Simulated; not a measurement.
# Ca2Cr2O8, PBE: a self-consistent calculation at fixed positions

Program: an electronic-structure code (development build), plane waves with its own PAW datasets. The cell is disordered. It was generated, and needn't be a real material.

## Input

Lengths are in Å, energies in eV and positions fractional. Keys for the starting density, mixing and convergence are left out.

```yaml
crystal:
  lattice:
    - [5.440651, 0.04693, -0.278596]
    - [-0.352184, 5.241713, 0.184606]
    - [0.457428, 0.048697, 5.97441]
  atoms:
    - { symbol: Ca, position: [0.551115, 0.400867, 0.973247] }
    - { symbol: Ca, position: [0.296125, 0.875639, 0.231325] }
    - { symbol: Cr, position: [0.907591, 0.692551, 0.632541] }
    - { symbol: Cr, position: [0.761148, 0.181307, 0.533899] }
    - { symbol: O, position: [0.308634, 0.206311, 0.542013] }
    - { symbol: O, position: [0.113969, 0.430936, 0.393267] }
    - { symbol: O, position: [0.392909, 0.727101, 0.654665] }
    - { symbol: O, position: [0.812705, 0.809856, 0.156547] }
    - { symbol: O, position: [0.144759, 0.158154, 0.83127] }
    - { symbol: O, position: [0.569103, 0.928778, 0.8545] }
    - { symbol: O, position: [0.994532, 0.504434, 0.111726] }
    - { symbol: O, position: [0.500139, 0.495487, 0.428102] }
kpoints:
  mp_grid: { grid: [4, 4, 3], shift: [0.5, 0.0, 0.5] }
magnetization:
  spin_polarized: false
scf:
  occupations: { method: fermi_dirac }
  lower_state_search: "off"
hamiltonian:
  pseudopotentials: { kind: paw }
  xc: pbe
basis:
  ecutwfc: 420
```

## Result

- Free energy: -14906.0959 eV per cell, -1242.1747 eV per atom (its zero depends on the PAW datasets)
- Energy extrapolated to zero smearing: -14905.8384 eV per cell
- Valence electrons: 96
- k-points at the start of the run: 24
- Spin: not polarised

Electrons near each atom are the smooth valence density's integral over a sphere (radii in Å: Ca 1.40, Cr 1.40, O 0.95). The spheres may overlap, only waves up to 11 Å⁻¹ are summed, and the values aren't ionic charges.

| Atom | Electrons |
|---|---|
| Ca 1 | 8.33 |
| Ca 2 | 8.33 |
| Cr 3 | 12.63 |
| Cr 4 | 12.71 |
| O 5 | 5.31 |
| O 6 | 5.36 |
| O 7 | 5.32 |
| O 8 | 5.30 |
| O 9 | 5.30 |
| O 10 | 5.37 |
| O 11 | 5.32 |
| O 12 | 5.37 |

Long-wave Fourier components of the smooth valence density, as its integral over the cell times exp(-iG·r), in electrons:

| h k l | d, Å | Re | Im |
|---|---|---|---|
| 0 0 1 | 5.986 | -15.6 | 6.26 |
| 1 0 0 | 5.436 | -0.40 | 4.75 |
| 0 1 0 | 5.243 | -5.17 | 2.09 |
| 1 0 1 | 4.081 | -10.2 | -4.32 |
| 0 1 1 | 4.024 | 3.80 | 9.85 |
| 1 0 -1 | 3.970 | 1.68 | -0.27 |
| 1 -1 0 | 3.895 | -2.67 | -4.28 |
| 0 1 -1 | 3.869 | -0.13 | 0.02 |
| 1 1 0 | 3.664 | -5.25 | 3.13 |
| 1 -1 -1 | 3.279 | 3.88 | -8.25 |
| 1 -1 1 | 3.250 | 5.06 | 0.67 |
| 1 1 1 | 3.191 | -5.43 | -8.86 |
| 1 1 -1 | 3.062 | -4.06 | -3.42 |
| 0 0 2 | 2.993 | 8.92 | -11.3 |

This state isn't known to be the ground state.
